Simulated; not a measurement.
# CuCd2P2O8, PBE: a self-consistent calculation at fixed positions

Program: an electronic-structure code (development build), plane waves with its own PAW datasets. The cell is disordered. It was generated, and needn't be a real material.

## Input

Lengths are in Å, energies in eV and positions fractional. Keys for the starting density, mixing and convergence are left out.

```yaml
crystal:
  lattice:
    - [6.24944, 0.557465, -0.072948]
    - [-0.24757, 6.007871, -0.764925]
    - [-0.54253, -0.203185, 4.943952]
  atoms:
    - { symbol: Cu, position: [0.402547, 0.898162, 0.579044] }
    - { symbol: Cd, position: [0.134892, 0.217239, 0.958424] }
    - { symbol: Cd, position: [0.635859, 0.292904, 0.036281] }
    - { symbol: P, position: [0.787929, 0.100004, 0.523634] }
    - { symbol: P, position: [0.099221, 0.56384, 0.542498] }
    - { symbol: O, position: [0.580087, 0.516585, 0.513146] }
    - { symbol: O, position: [0.421014, 0.913579, 0.085155] }
    - { symbol: O, position: [0.931738, 0.587174, 0.099709] }
    - { symbol: O, position: [0.698788, 0.742223, 0.30718] }
    - { symbol: O, position: [0.942608, 0.919359, 0.147599] }
    - { symbol: O, position: [0.354703, 0.28057, 0.441922] }
    - { symbol: O, position: [0.328649, 0.596875, 0.075615] }
    - { symbol: O, position: [0.651707, 0.686251, 0.893974] }
kpoints:
  mp_grid: { grid: [3, 3, 4], shift: [0.5, 0.5, 0.0] }
magnetization:
  spin_polarized: false
scf:
  occupations: { method: fermi_dirac }
  lower_state_search: "off"
hamiltonian:
  pseudopotentials: { kind: paw }
  xc: pbe
basis:
  ecutwfc: 420
```

## Result

- Free energy: -29152.4164 eV per cell, -2242.4936 eV per atom (its zero depends on the PAW datasets)
- Energy extrapolated to zero smearing: -29152.2322 eV per cell
- Valence electrons: 117
- k-points at the start of the run: 19
- Spin: not polarised

Electrons near each atom are the smooth valence density's integral over a sphere (radii in Å: Cu 1.40, Cd 1.40, P 1.39, O 0.95). The spheres may overlap, only waves up to 11 Å⁻¹ are summed, and the values aren't ionic charges.

| Atom | Electrons |
|---|---|
| Cu 1 | 17.91 |
| Cd 2 | 18.48 |
| Cd 3 | 18.44 |
| P 4 | 3.87 |
| P 5 | 3.67 |
| O 6 | 5.22 |
| O 7 | 5.25 |
| O 8 | 5.27 |
| O 9 | 5.25 |
| O 10 | 5.27 |
| O 11 | 5.30 |
| O 12 | 5.24 |
| O 13 | 5.20 |

Long-wave Fourier components of the smooth valence density, as the integral over the cell of the density times exp(-iG·r), in electrons:

| h k l | d, Å | Re | Im |
|---|---|---|---|
| 1 0 0 | 6.224 | -20.9 | -3.85 |
| 0 1 0 | 5.979 | 3.92 | -7.35 |
| 0 0 1 | 4.878 | 20.4 | -5.77 |
| 1 1 0 | 4.377 | -5.87 | -20.1 |
| 1 -1 0 | 4.250 | 0.58 | -3.19 |
| 0 1 -1 | 4.109 | -10.6 | -28.4 |
| 1 0 -1 | 4.079 | 5.28 | 10.1 |
| 1 0 1 | 3.638 | 24.1 | 3.45 |
| 1 1 -1 | 3.634 | -8.82 | 6.45 |
| 0 1 1 | 3.519 | -6.32 | -16.7 |
| 1 -1 1 | 3.255 | 4.46 | -7.17 |
| 1 -1 -1 | 3.156 | 15.5 | 2.48 |
| 2 0 0 | 3.112 | 2.84 | -6.70 |
| 0 2 0 | 2.990 | -17.2 | 9.56 |

This state isn't known to be the ground state.
